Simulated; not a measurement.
# Ba2P2Ag2, PBE with spin-orbit coupling: a self-consistent calculation at fixed positions

Program: an electronic-structure code (development build), plane waves with its own PAW datasets. The cell matches entry 7209317 of the Crystallography Open Database, at 1.017 times its volume per atom.

## Input

Lengths are in Å, energies in eV and positions fractional. Keys for the starting density, mixing and convergence are left out.

```yaml
crystal:
  lattice:
    - [2.260927, 3.916041, 0.0]
    - [-2.260927, 3.916041, 0.0]
    - [0.0, 0.0, 8.878767]
  atoms:
    - { symbol: Ba, position: [0.0, 0.0, 0.0] }
    - { symbol: Ba, position: [0.0, 0.0, 0.5] }
    - { symbol: P, position: [0.3333, 0.3334, 0.25] }
    - { symbol: P, position: [0.6666, 0.6667, 0.75] }
    - { symbol: Ag, position: [0.3333, 0.3334, 0.75] }
    - { symbol: Ag, position: [0.6666, 0.6667, 0.25] }
kpoints:
  mp_grid: { grid: [5, 5, 2], shift: [0.0, 0.0, 0.0] }
magnetization:
  noncollinear: true
  spin_orbit: true
scf:
  occupations: { method: gaussian, width: 0.1688 }
hamiltonian:
  pseudopotentials: { kind: paw_fr }
  xc: pbe
basis:
  ecutwfc: 420
```

## Result

- Free energy: -28610.3694 eV per cell, -4768.3949 eV per atom (its zero depends on the PAW datasets)
- Energy extrapolated to zero smearing: -28610.3682 eV per cell
- Valence electrons: 68
- k-points at the start of the run: 18
- Spin: spinor wavefunctions, with every site's spin moment under 0.01 μB

Electrons near each atom are the smooth valence density's integral over a sphere (radii in Å: Ba 1.40, P 1.39, Ag 1.40). The spheres may overlap, only waves up to 11 Å⁻¹ are summed, and the values aren't ionic charges.

| Atom | Electrons |
|---|---|
| Ba 1 | 7.37 |
| Ba 2 | 7.37 |
| P 3 | 4.44 |
| P 4 | 4.44 |
| Ag 5 | 18.12 |
| Ag 6 | 18.12 |

Long-wave Fourier components of the smooth valence density, as its integral over the cell times exp(-iG·r), in electrons:

| h k l | d, Å | Re | Im |
|---|---|---|---|
| 0 0 2 | 4.439 | -26.1 | 0.00 |
| 1 1 0 | 3.916 | -7.49 | 0.00 |
| 0 1 0 | 3.916 | -7.50 | 0.01 |
| 1 0 0 | 3.916 | -7.50 | -0.01 |
| 1 1 1 | 3.583 | -20.0 | 0.00 |
| 1 1 -1 | 3.583 | 20.0 | 0.00 |
| 0 1 1 | 3.583 | 20.0 | -0.01 |
| 0 1 -1 | 3.583 | -20.0 | 0.01 |
| 1 0 1 | 3.583 | 20.0 | 0.01 |
| 1 0 -1 | 3.583 | -20.0 | -0.01 |
| 1 1 2 | 2.937 | 20.7 | 0.00 |
| 1 1 -2 | 2.937 | 20.7 | 0.00 |
| 0 1 2 | 2.937 | 20.7 | 0.00 |
| 0 1 -2 | 2.937 | 20.7 | 0.00 |

This state isn't known to be the ground state.
